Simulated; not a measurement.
# F9Co3Cs3, PBEsol: a self-consistent calculation at fixed positions

Program: an electronic-structure code (development build), plane waves with its own PAW datasets. The cell matches entry 1527098 of the Crystallography Open Database, at 0.988 times its volume per atom.

## Input

Lengths are in Å, energies in eV and positions fractional. Keys for the starting density, mixing and convergence are left out.

```yaml
crystal:
  lattice:
    - [3.08413907, 1.78062476, 7.50537243]
    - [-3.08413907, 1.78062476, 7.50537243]
    - [0.0, -3.56125947, 7.50537243]
  atoms:
    - { symbol: F, position: [0.7036, 0.7036, 0.2776] }
    - { symbol: F, position: [0.2776, 0.7036, 0.7036] }
    - { symbol: F, position: [0.7036, 0.2776, 0.7036] }
    - { symbol: F, position: [0.7224, 0.2964, 0.2964] }
    - { symbol: F, position: [0.2964, 0.2964, 0.7224] }
    - { symbol: F, position: [0.2964, 0.7224, 0.2964] }
    - { symbol: Co, position: [0.5, 0.5, 0.5], spin: 3.0 }
    - { symbol: Cs, position: [0.0, 0.0, 0.0] }
    - { symbol: F, position: [0.5, 0.5, 0.0] }
    - { symbol: F, position: [0.0, 0.5, 0.5] }
    - { symbol: F, position: [0.5, 0.0, 0.5] }
    - { symbol: Co, position: [0.3776, 0.3776, 0.3776], spin: 3.0 }
    - { symbol: Co, position: [0.6224, 0.6224, 0.6224], spin: 3.0 }
    - { symbol: Cs, position: [0.2192, 0.2192, 0.2192] }
    - { symbol: Cs, position: [0.7808, 0.7808, 0.7808] }
kpoints:
  mp_grid: { grid: [4, 4, 4], shift: [0.0, 0.0, 0.0] }
magnetization:
  spin_polarized: true
scf:
  occupations: { method: gaussian, width: 0.1919 }
hamiltonian:
  pseudopotentials: { kind: paw }
  xc: pbesol
basis:
  ecutwfc: 420
```

## Result

- Free energy: -39247.1379 eV per cell, -2616.4759 eV per atom (its zero depends on the PAW datasets)
- Energy extrapolated to zero smearing: -39247.0204 eV per cell
- Valence electrons: 141
- k-points at the start of the run: 13
- Spin: collinear
- Total spin moment of the cell: about 9.0 μB

Electrons near each atom are the smooth valence density's integral over a sphere (radii in Å: F 0.96, Co 1.39, Cs 1.40). The spheres may overlap, only waves up to 11 Å⁻¹ are summed, and the values aren't ionic charges. The spin moments are the program's own, from other spheres that don't overlap.

| Atom | Electrons | Spin moment, μB |
|---|---|---|
| F 1 | 6.69 | 0.11 |
| F 2 | 6.69 | 0.11 |
| F 3 | 6.69 | 0.11 |
| F 4 | 6.69 | 0.11 |
| F 5 | 6.69 | 0.11 |
| F 6 | 6.69 | 0.11 |
| Co 7 | 16.52 | 2.52 |
| Cs 8 | 6.73 | 0.00 |
| F 9 | 6.70 | 0.09 |
| F 10 | 6.70 | 0.09 |
| F 11 | 6.70 | 0.09 |
| Co 12 | 16.53 | 2.54 |
| Co 13 | 16.53 | 2.54 |
| Cs 14 | 6.71 | 0.00 |
| Cs 15 | 6.71 | 0.00 |

Long-wave Fourier components of the smooth valence density, as its integral over the cell times exp(-iG·r), in electrons:

| h k l | d, Å | Re | Im |
|---|---|---|---|
| 1 1 1 | 7.505 | 8.88 | 0.00 |
| 0 0 1 | 5.198 | -44.4 | 0.00 |
| 0 1 0 | 5.198 | -44.4 | 0.00 |
| 1 0 0 | 5.198 | -44.4 | 0.00 |
| 0 1 1 | 4.826 | 19.3 | 0.00 |
| 1 0 1 | 4.826 | 19.3 | 0.00 |
| 1 1 0 | 4.826 | 19.3 | 0.00 |
| 1 2 1 | 3.875 | -15.6 | 0.00 |
| 2 1 1 | 3.875 | -15.6 | 0.00 |
| 1 1 2 | 3.875 | -15.6 | 0.00 |
| 2 2 2 | 3.753 | 5.14 | 0.00 |
| 1 2 2 | 3.443 | 9.21 | 0.00 |
| 2 1 2 | 3.443 | 9.21 | 0.00 |
| 2 2 1 | 3.443 | 9.21 | 0.00 |

This state isn't known to be the ground state.
